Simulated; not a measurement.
# SnLuPd2, r2SCAN +U: a self-consistent calculation at fixed positions

Program: an electronic-structure code (development build), plane waves with its own PAW datasets. The cell matches entry 1522423 of the Crystallography Open Database, at 1.049 times its volume per atom.

## Input

Lengths are in Å, energies in eV and positions fractional. Keys for the starting density, mixing and convergence are left out.

```yaml
crystal:
  lattice:
    - [0.0, 3.375647, 3.375647]
    - [3.375647, 0.0, 3.375647]
    - [3.375647, 3.375647, 0.0]
  atoms:
    - { symbol: Sn, position: [0.5, 0.5, 0.5] }
    - { symbol: Lu, position: [0.0, 0.0, 0.0] }
    - { symbol: Pd, position: [0.25, 0.25, 0.25] }
    - { symbol: Pd, position: [0.75, 0.75, 0.75] }
kpoints:
  mp_grid: { grid: [5, 5, 5], shift: [0.0, 0.0, 0.0] }
magnetization:
  spin_polarized: false
scf:
  occupations: { method: fermi_dirac }
  lower_state_search: "off"
hamiltonian:
  pseudopotentials: { kind: paw }
  xc: r2scan
  hubbard:
    projectors: all-electron-ortho-atomic
    sites: [{ species: Pd, l: d, u_eff: 3.46 }]
basis:
  ecutwfc: 500
```

## Result

- Free energy: -34755.5794 eV per cell, -8688.8948 eV per atom (its zero depends on the PAW datasets)
- Energy extrapolated to zero smearing: -34755.5542 eV per cell
- Valence electrons: 75
- k-points at the start of the run: 10
- Spin: not polarised

Electrons near each atom are the smooth valence density's integral over a sphere (radii in Å: Sn 1.40, Lu 1.40, Pd 1.40). The spheres may overlap, only waves up to 11 Å⁻¹ are summed, and the values aren't ionic charges.

| Atom | Electrons |
|---|---|
| Sn 1 | 12.24 |
| Lu 2 | 22.83 |
| Pd 3 | 17.43 |
| Pd 4 | 17.43 |

Eigenvalues of the Hubbard occupation matrices (for one spin):

- Pd 3 4d: 0.94 0.94 0.94 0.96 0.96
- Pd 4 4d: 0.94 0.94 0.94 0.96 0.96

Long-wave Fourier components of the smooth valence density, as its integral over the cell times exp(-iG·r), in electrons:

| h k l | d, Å | Re | Im |
|---|---|---|---|
| 0 0 1 | 3.898 | 9.62 | 0.00 |
| 0 1 0 | 3.898 | 9.62 | 0.00 |
| 1 0 0 | 3.898 | 9.62 | 0.00 |
| 1 1 1 | 3.898 | 9.62 | 0.00 |
| 0 1 1 | 3.376 | 1.64 | 0.00 |
| 1 0 1 | 3.376 | 1.64 | 0.00 |
| 1 1 0 | 3.376 | 1.64 | 0.00 |
| 0 1 -1 | 2.387 | 40.0 | 0.00 |
| 1 0 -1 | 2.387 | 40.0 | 0.00 |
| 1 1 2 | 2.387 | 40.0 | 0.00 |
| 1 2 1 | 2.387 | 40.0 | 0.00 |
| 1 -1 0 | 2.387 | 40.0 | 0.00 |
| 2 1 1 | 2.387 | 40.0 | 0.00 |
| 1 1 -1 | 2.036 | 7.46 | 0.00 |

This state isn't known to be the ground state.
